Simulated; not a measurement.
# Co2P2, r2SCAN +U: a self-consistent calculation at fixed positions

Program: an electronic-structure code (development build), plane waves with its own PAW datasets. The cell is a known structure type with other elements put in, at an estimated volume. It was generated, and needn't be a real material.

## Input

Lengths are in Å, energies in eV and positions fractional. Keys for the starting density, mixing and convergence are left out.

```yaml
crystal:
  lattice:
    - [4.89839481, 2.44919741, 2.44919741]
    - [2.44919741, 4.89839481, 2.44919741]
    - [2.44919741, 2.44919741, 4.89839481]
  symmetry: { detect: false, time_reversal: true }
  atoms:
    - { symbol: Co, position: [0.0, 0.0, 0.0], spin: 4.0 }
    - { symbol: Co, position: [0.5, 0.5, 0.5], spin: 4.0 }
    - { symbol: P, position: [0.25, 0.25, 0.25] }
    - { symbol: P, position: [0.75, 0.75, 0.75] }
kpoints:
  mp_grid: { grid: [6, 6, 6], shift: [0.0, 0.0, 0.0] }
magnetization:
  spin_polarized: true
scf:
  occupations: { method: fermi_dirac }
hamiltonian:
  pseudopotentials: { kind: paw }
  xc: r2scan
  hubbard:
    projectors: all-electron-ortho-atomic
    sites: [{ species: Co, l: d, u_eff: 6.93 }]
basis:
  ecutwfc: 500
```

## Result

- Free energy: -11775.9643 eV per cell, -2943.9911 eV per atom (its zero depends on the PAW datasets)
- Energy extrapolated to zero smearing: -11775.9416 eV per cell
- Valence electrons: 44
- k-points at the start of the run: 112
- Spin: collinear
- Total spin moment of the cell: about 4.3 μB

Electrons near each atom are the smooth valence density's integral over a sphere (radii in Å: Co 1.39, P 1.39). The spheres may overlap, only waves up to 11 Å⁻¹ are summed, and the values aren't ionic charges. The spin moments are the program's own, from other spheres that don't overlap.

| Atom | Electrons | Spin moment, μB |
|---|---|---|
| Co 1 | 16.39 | 2.52 |
| Co 2 | 16.40 | 2.51 |
| P 3 | 4.80 | -0.31 |
| P 4 | 4.80 | -0.31 |

Long-wave Fourier components of the smooth valence density, as its integral over the cell times exp(-iG·r), in electrons:

| h k l | d, Å | Re | Im |
|---|---|---|---|
| 0 1 0 | 2.954 | -0.03 | 0.00 |
| 0 0 1 | 2.954 | -0.03 | 0.00 |
| 1 0 0 | 2.954 | -0.04 | 0.00 |
| 2 2 2 | 2.828 | 21.0 | 0.00 |
| 1 0 1 | 2.828 | 21.0 | 0.00 |
| 1 1 0 | 2.828 | 21.0 | 0.00 |
| 0 1 1 | 2.828 | 21.0 | 0.00 |
| 2 1 1 | 2.449 | 24.1 | 0.00 |
| 1 1 2 | 2.449 | 24.1 | 0.00 |
| 1 2 1 | 2.449 | 24.1 | 0.00 |
| 2 2 1 | 2.248 | 0.06 | 0.00 |
| 2 1 2 | 2.248 | 0.07 | 0.00 |
| 3 3 3 | 1.885 | 0.04 | 0.00 |
| 3 2 2 | 1.885 | 0.08 | 0.00 |

This state isn't known to be the ground state.
